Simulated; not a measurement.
# Ge2Hf2O8, LDA with spin-orbit coupling: a self-consistent calculation at fixed positions

Program: an electronic-structure code (development build), plane waves with its own PAW datasets. The cell matches entry 1001684 of the Crystallography Open Database, at 1.032 times its volume per atom.

## Input

Lengths are in Å, energies in eV and positions fractional. Keys for the starting density, mixing and convergence are left out.

```yaml
crystal:
  lattice:
    - [0.0, 4.914168, 0.0]
    - [4.914168, 0.0, 0.0]
    - [2.457084, 2.457084, -5.304815]
  atoms:
    - { symbol: Ge, position: [0.0, 0.0, 0.0] }
    - { symbol: Ge, position: [0.75, 0.25, 0.5] }
    - { symbol: Hf, position: [0.5, 0.5, 0.0] }
    - { symbol: Hf, position: [0.25, 0.75, 0.5] }
    - { symbol: O, position: [0.257, 0.3509, 0.8338] }
    - { symbol: O, position: [0.1009, 0.1592, 0.3338] }
    - { symbol: O, position: [0.9092, 0.8153, 0.8338] }
    - { symbol: O, position: [0.5653, 0.507, 0.3338] }
    - { symbol: O, position: [0.493, 0.8991, 0.6662] }
    - { symbol: O, position: [0.6491, 0.0908, 0.1662] }
    - { symbol: O, position: [0.8408, 0.4347, 0.6662] }
    - { symbol: O, position: [0.1847, 0.743, 0.1662] }
kpoints:
  mp_grid: { grid: [4, 4, 4], shift: [0.0, 0.0, 0.0] }
magnetization:
  noncollinear: true
  spin_orbit: true
scf:
  occupations: { method: fermi_dirac }
hamiltonian:
  pseudopotentials: { kind: paw_fr }
  xc: lda
basis:
  ecutwfc: 420
```

## Result

- Free energy: -43874.8447 eV per cell, -3656.2371 eV per atom (its zero depends on the PAW datasets)
- Energy extrapolated to zero smearing: -43874.8447 eV per cell
- Valence electrons: 128
- k-points at the start of the run: 64 (the crystal's symmetry wasn't imposed)
- Spin: spinor wavefunctions, with every site's spin moment under 0.01 μB

Electrons near each atom are the smooth valence density's integral over a sphere (radii in Å: Ge 1.40, Hf 1.40, O 0.95). The spheres may overlap, only waves up to 11 Å⁻¹ are summed, and the values aren't ionic charges.

| Atom | Electrons |
|---|---|
| Ge 1 | 14.50 |
| Ge 2 | 14.50 |
| Hf 3 | 24.08 |
| Hf 4 | 24.08 |
| O 5 | 5.76 |
| O 6 | 5.76 |
| O 7 | 5.76 |
| O 8 | 5.76 |
| O 9 | 5.76 |
| O 10 | 5.76 |
| O 11 | 5.76 |
| O 12 | 5.76 |

Long-wave Fourier components of the smooth valence density, as its integral over the cell times exp(-iG·r), in electrons:

| h k l | d, Å | Re | Im |
|---|---|---|---|
| 0 1 0 | 4.459 | -9.52 | 9.52 |
| 0 1 1 | 4.459 | -9.52 | -9.52 |
| 1 0 0 | 4.459 | -9.52 | -9.52 |
| 1 0 1 | 4.459 | -9.52 | 9.52 |
| 1 1 0 | 2.907 | 51.6 | 0.00 |
| 1 1 2 | 2.907 | 51.6 | 0.00 |
| 1 -1 1 | 2.907 | 51.6 | 0.00 |
| 1 -1 -1 | 2.907 | 51.6 | 0.00 |
| 0 1 2 | 2.870 | -2.56 | 2.56 |
| 0 1 -1 | 2.870 | -2.56 | -2.56 |
| 1 0 2 | 2.870 | -2.56 | -2.56 |
| 1 0 -1 | 2.870 | -2.56 | 2.56 |
| 0 0 2 | 2.652 | 33.3 | 0.00 |
| 0 2 1 | 2.457 | 22.9 | 0.00 |

This state isn't known to be the ground state.
